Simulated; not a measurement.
# Ru2LaAl3, a composed functional: a self-consistent calculation at fixed positions

Program: an electronic-structure code (development build), plane waves with its own PAW datasets. The cell is a known structure type with other elements put in, at an estimated volume. It was generated, and needn't be a real material.

## Input

Lengths are in Å, energies in eV and positions fractional. Keys for the starting density, mixing and convergence are left out.

```yaml
crystal:
  lattice:
    - [5.514935, 0.0, 0.0]
    - [-2.757468, 4.776078, 0.0]
    - [0.0, 0.0, 4.231879]
  atoms:
    - { symbol: Ru, position: [0.3333, 0.6667, 0.0] }
    - { symbol: Ru, position: [0.6666, 0.3333, 0.0] }
    - { symbol: La, position: [0.0, 0.0, 0.0] }
    - { symbol: Al, position: [0.5, 0.0, 0.5] }
    - { symbol: Al, position: [0.5, 0.5, 0.5] }
    - { symbol: Al, position: [0.0, 0.5, 0.5] }
kpoints:
  mp_grid: { grid: [4, 4, 4], shift: [0.0, 0.0, 0.5] }
magnetization:
  spin_polarized: false
scf:
  occupations: { method: methfessel_paxton, width: 0.0138 }
  lower_state_search: "off"
hamiltonian:
  pseudopotentials: { kind: paw }
  xc: { exchange: { slater: 0.18, pbe: 0.82 }, correlation: vwn5 }
basis:
  ecutwfc: 420
```

## Result

- Free energy: -19702.5360 eV per cell, -3283.7560 eV per atom (its zero depends on the PAW datasets)
- Energy extrapolated to zero smearing: -19702.5359 eV per cell
- Valence electrons: 52
- k-points at the start of the run: 14
- Spin: not polarised

Electrons near each atom are the smooth valence density's integral over a sphere (radii in Å: Ru 1.40, La 1.40, Al 1.40). The spheres may overlap, only waves up to 11 Å⁻¹ are summed, and the values aren't ionic charges.

| Atom | Electrons |
|---|---|
| Ru 1 | 15.20 |
| Ru 2 | 15.20 |
| La 3 | 8.29 |
| Al 4 | 2.32 |
| Al 5 | 2.32 |
| Al 6 | 2.32 |

Long-wave Fourier components of the smooth valence density, as its integral over the cell times exp(-iG·r), in electrons:

| h k l | d, Å | Re | Im |
|---|---|---|---|
| 0 1 0 | 4.776 | -7.60 | 0.00 |
| 1 -1 0 | 4.776 | -7.61 | 0.00 |
| 1 0 0 | 4.776 | -7.61 | 0.00 |
| 0 0 1 | 4.232 | 27.1 | 0.00 |
| 0 1 1 | 3.167 | -5.08 | 0.00 |
| 0 1 -1 | 3.167 | -5.08 | 0.00 |
| 1 -1 1 | 3.167 | -5.09 | 0.00 |
| 1 -1 -1 | 3.167 | -5.09 | 0.00 |
| 1 0 1 | 3.167 | -5.09 | 0.00 |
| 1 0 -1 | 3.167 | -5.09 | 0.00 |
| 1 1 0 | 2.757 | 21.0 | 0.01 |
| 1 -2 0 | 2.757 | 21.0 | 0.01 |
| 2 -1 0 | 2.757 | 21.0 | 0.01 |
| 0 2 0 | 2.388 | -4.79 | 0.00 |

This state isn't known to be the ground state.
